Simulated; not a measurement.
# Ba2N, PBE: a self-consistent calculation at fixed positions

Program: an electronic-structure code (development build), plane waves with its own PAW datasets. The cell matches entry 8102920 of the Crystallography Open Database, at 1.031 times its volume per atom.

## Input

Lengths are in Å, energies in eV and positions fractional. Keys for the starting density, mixing and convergence are left out.

```yaml
crystal:
  lattice:
    - [2.035256, 3.52516, 0.0]
    - [-2.035256, 3.52516, 0.0]
    - [0.0, -2.350107, 7.552017]
  atoms:
    - { symbol: Ba, position: [0.26647, 0.26647, 0.79941] }
    - { symbol: Ba, position: [0.73353, 0.73353, 0.20059] }
    - { symbol: "N", position: [0.0, 0.0, 0.0] }
kpoints:
  mp_grid: { grid: [5, 5, 3], shift: [0.5, 0.5, 0.5] }
magnetization:
  spin_polarized: false
scf:
  occupations: { method: gaussian, width: 0.2256 }
  lower_state_search: "off"
hamiltonian:
  pseudopotentials: { kind: paw }
  xc: pbe
basis:
  ecutwfc: 420
```

## Result

- Free energy: -12284.4185 eV per cell, -4094.8062 eV per atom (its zero depends on the PAW datasets)
- Energy extrapolated to zero smearing: -12284.3990 eV per cell
- Valence electrons: 25
- k-points at the start of the run: 24
- Spin: not polarised

Electrons near each atom are the smooth valence density's integral over a sphere (radii in Å: Ba 1.40, N 1.02). The spheres may overlap, only waves up to 11 Å⁻¹ are summed, and the values aren't ionic charges.

| Atom | Electrons |
|---|---|
| Ba 1 | 7.41 |
| Ba 2 | 7.41 |
| N 3 | 4.61 |

Long-wave Fourier components of the smooth valence density, as its integral over the cell times exp(-iG·r), in electrons:

| h k l | d, Å | Re | Im |
|---|---|---|---|
| 0 0 1 | 7.552 | 9.90 | 0.00 |
| 0 0 2 | 3.776 | -3.54 | 0.00 |
| 1 1 -1 | 3.483 | 3.14 | 0.00 |
| 0 1 0 | 3.483 | 3.14 | 0.00 |
| 1 0 0 | 3.483 | 3.14 | 0.00 |
| 1 1 0 | 3.366 | -4.28 | 0.00 |
| 0 1 -1 | 3.366 | -4.28 | 0.00 |
| 1 0 -1 | 3.366 | -4.28 | 0.00 |
| 1 1 -2 | 2.993 | 9.91 | 0.00 |
| 0 1 1 | 2.993 | 9.90 | 0.00 |
| 1 0 1 | 2.993 | 9.90 | 0.00 |
| 0 1 -2 | 2.782 | 0.30 | 0.00 |
| 1 0 -2 | 2.782 | 0.30 | 0.00 |
| 1 1 1 | 2.782 | 0.30 | 0.00 |

This state isn't known to be the ground state.
